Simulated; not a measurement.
# Na2Pt4In2K4, r2SCAN: a self-consistent calculation at fixed positions

Program: an electronic-structure code (development build), plane waves with its own PAW datasets. The cell is a known structure type with other elements put in, then strained and with its atoms displaced. It was generated, and needn't be a real material.

## Input

Lengths are in Å, energies in eV and positions fractional. Keys for the starting density, mixing and convergence are left out.

```yaml
crystal:
  lattice:
    - [-0.000412, 0.001191, 6.640173]
    - [6.629328, -0.002068, -0.000411]
    - [3.312536, 7.497465, -3.31895]
  atoms:
    - { symbol: Na, position: [0.247873, 0.989363, 0.999578] }
    - { symbol: Na, position: [0.759666, 0.026376, 0.985248] }
    - { symbol: Pt, position: [0.63319, 0.587898, 0.211118] }
    - { symbol: Pt, position: [0.369452, 0.401019, 0.801252] }
    - { symbol: Pt, position: [0.89741, 0.829642, 0.80346] }
    - { symbol: Pt, position: [0.099607, 0.19375, 0.196564] }
    - { symbol: In, position: [0.762495, 0.478373, 0.034742] }
    - { symbol: In, position: [0.238626, 0.484773, 0.977158] }
    - { symbol: K, position: [0.786532, 0.474973, 0.623591] }
    - { symbol: K, position: [0.144293, 0.620669, 0.337639] }
    - { symbol: K, position: [0.710301, 0.062759, 0.374342] }
    - { symbol: K, position: [0.313499, 0.940202, 0.638595] }
kpoints:
  mp_grid: { grid: [3, 3, 3], shift: [0.0, 0.0, 0.0] }
magnetization:
  spin_polarized: false
scf:
  occupations: { method: fermi_dirac }
  lower_state_search: "off"
hamiltonian:
  pseudopotentials: { kind: paw }
  xc: r2scan
basis:
  ecutwfc: 500
```

## Result

- Free energy: -70518.8612 eV per cell, -5876.5718 eV per atom (its zero depends on the PAW datasets)
- Energy extrapolated to zero smearing: -70518.7817 eV per cell
- Valence electrons: 152
- k-points at the start of the run: 14
- Spin: not polarised

Electrons near each atom are the smooth valence density's integral over a sphere (radii in Å: Na 1.40, Pt 1.40, In 1.40, K 1.40). The spheres may overlap, only waves up to 11 Å⁻¹ are summed, and the values aren't ionic charges.

| Atom | Electrons |
|---|---|
| Na 1 | 8.36 |
| Na 2 | 8.37 |
| Pt 3 | 17.08 |
| Pt 4 | 17.14 |
| Pt 5 | 16.96 |
| Pt 6 | 17.06 |
| In 7 | 11.79 |
| In 8 | 11.83 |
| K 9 | 7.86 |
| K 10 | 7.86 |
| K 11 | 7.86 |
| K 12 | 7.85 |

Long-wave Fourier components of the smooth valence density, as its integral over the cell times exp(-iG·r), in electrons:

| h k l | d, Å | Re | Im |
|---|---|---|---|
| 0 0 1 | 7.499 | 39.6 | -1.18 |
| 1 0 0 | 6.072 | 8.02 | 2.18 |
| 1 0 -1 | 6.071 | -4.04 | 0.06 |
| 0 1 0 | 6.065 | -18.3 | -1.44 |
| 0 1 1 | 6.062 | -19.3 | -1.77 |
| 1 -1 -1 | 4.692 | 9.42 | -0.55 |
| 1 1 0 | 4.691 | 0.67 | 0.13 |
| 1 0 1 | 3.995 | 10.5 | -6.24 |
| 1 0 -2 | 3.993 | -5.82 | 0.04 |
| 0 1 -1 | 3.993 | 0.90 | -8.89 |
| 0 1 2 | 3.990 | 1.00 | 0.33 |
| 1 -1 0 | 3.979 | 30.4 | -3.27 |
| 1 1 -1 | 3.977 | 35.9 | 2.67 |
| 1 1 1 | 3.977 | -35.8 | 0.96 |

This state isn't known to be the ground state.
